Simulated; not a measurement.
# Zr, r2SCAN: a self-consistent calculation at fixed positions

Program: an electronic-structure code (development build), plane waves with its own PAW datasets. The system is an isolated atom, molecule or cluster in a periodic box.

## Input

Lengths are in Å, energies in eV and positions fractional. Keys for the starting density, mixing and convergence are left out.

```yaml
crystal:
  lattice:
    - [8.525096, 0.0, 0.0]
    - [0.0, 9.990816, 0.0]
    - [0.0, 0.0, 11.427149]
  atoms:
    - { symbol: Zr, position: [0.443462, 0.610647, 0.779962] }
kpoints:
  mp_grid: { grid: [1, 1, 1], shift: [0.0, 0.0, 0.0] }
magnetization:
  spin_polarized: false
scf:
  occupations: { method: fermi_dirac }
  lower_state_search: "off"
hamiltonian:
  pseudopotentials: { kind: paw }
  xc: r2scan
basis:
  ecutwfc: 500
```

## Result

- Free energy: -4187.6524 eV per cell, -4187.6524 eV per atom (its zero depends on the PAW datasets)
- Energy extrapolated to zero smearing: -4187.4022 eV per cell
- Valence electrons: 12
- k-points at the start of the run: 1
- Spin: not polarised

Electrons near each atom are the smooth valence density's integral over a sphere (radii in Å: Zr 1.40). The spheres may overlap, only waves up to 11 Å⁻¹ are summed, and the values aren't ionic charges.

| Atom | Electrons |
|---|---|
| Zr 1 | 9.65 |

Long-wave Fourier components of the smooth valence density, as its integral over the cell times exp(-iG·r), in electrons:

| h k l | d, Å | Re | Im |
|---|---|---|---|
| 0 0 1 | 11.427 | 2.09 | 11.0 |
| 0 1 0 | 9.991 | -8.42 | 7.02 |
| 1 0 0 | 8.525 | -9.93 | -3.69 |
| 0 1 1 | 7.521 | -7.95 | -6.52 |
| 0 1 -1 | 7.521 | 4.99 | 8.99 |
| 1 0 1 | 6.833 | 1.66 | -9.83 |
| 1 0 -1 | 6.833 | -5.16 | 8.54 |
| 1 1 0 | 6.485 | 9.23 | -3.26 |
| 1 -1 0 | 6.485 | 4.87 | 8.49 |
| 0 0 2 | 5.714 | -8.67 | 3.43 |
| 1 1 1 | 5.640 | 4.66 | 7.99 |
| 1 1 -1 | 5.640 | -1.40 | -9.15 |
| 1 -1 1 | 5.640 | -7.03 | 6.02 |
| 1 -1 -1 | 5.640 | 8.75 | -3.02 |

This state isn't known to be the ground state.
